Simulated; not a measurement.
# NbN, a composed functional: a self-consistent calculation at fixed positions

Program: an electronic-structure code (development build), plane waves with its own PAW datasets. The cell matches entry 1538667 of the Crystallography Open Database, at 0.972 times its volume per atom.

## Input

Lengths are in Å, energies in eV and positions fractional. Keys for the starting density, mixing and convergence are left out.

```yaml
crystal:
  lattice:
    - [0.0, 2.17415037, 2.17415037]
    - [2.17415037, 0.0, 2.17415037]
    - [2.17415037, 2.17415037, 0.0]
  atoms:
    - { symbol: Nb, position: [0.5, 0.5, 0.5] }
    - { symbol: "N", position: [0.0, 0.0, 0.0] }
kpoints:
  mp_grid: { grid: [7, 7, 7], shift: [0.0, 0.0, 0.0] }
magnetization:
  spin_polarized: false
scf:
  occupations: { method: fermi_dirac }
  lower_state_search: "off"
hamiltonian:
  pseudopotentials: { kind: paw }
  xc: { exchange: rpbe, correlation: vwn5 }
basis:
  ecutwfc: 420
```

## Result

- Free energy: -4998.4778 eV per cell, -2499.2389 eV per atom (its zero depends on the PAW datasets)
- Energy extrapolated to zero smearing: -4998.4627 eV per cell
- Valence electrons: 18
- k-points at the start of the run: 20
- Spin: not polarised

Electrons near each atom are the smooth valence density's integral over a sphere (radii in Å: Nb 1.40, N 1.02). The spheres may overlap, only waves up to 11 Å⁻¹ are summed, and the values aren't ionic charges.

| Atom | Electrons |
|---|---|
| Nb 1 | 11.88 |
| N 2 | 5.21 |

Long-wave Fourier components of the smooth valence density, as its integral over the cell times exp(-iG·r), in electrons:

| h k l | d, Å | Re | Im |
|---|---|---|---|
| 0 0 1 | 2.510 | -2.53 | 0.00 |
| 0 1 0 | 2.510 | -2.53 | 0.00 |
| 1 0 0 | 2.510 | -2.53 | 0.00 |
| 1 1 1 | 2.510 | -2.53 | 0.00 |
| 0 1 1 | 2.174 | 6.81 | 0.00 |
| 1 0 1 | 2.174 | 6.81 | 0.00 |
| 1 1 0 | 2.174 | 6.81 | 0.00 |
| 0 1 -1 | 1.537 | 3.11 | 0.00 |
| 1 0 -1 | 1.537 | 3.11 | 0.00 |
| 1 1 2 | 1.537 | 3.11 | 0.00 |
| 1 2 1 | 1.537 | 3.11 | 0.00 |
| 1 -1 0 | 1.537 | 3.11 | 0.00 |
| 2 1 1 | 1.537 | 3.11 | 0.00 |
| 0 1 2 | 1.311 | -0.37 | 0.00 |

This state isn't known to be the ground state.
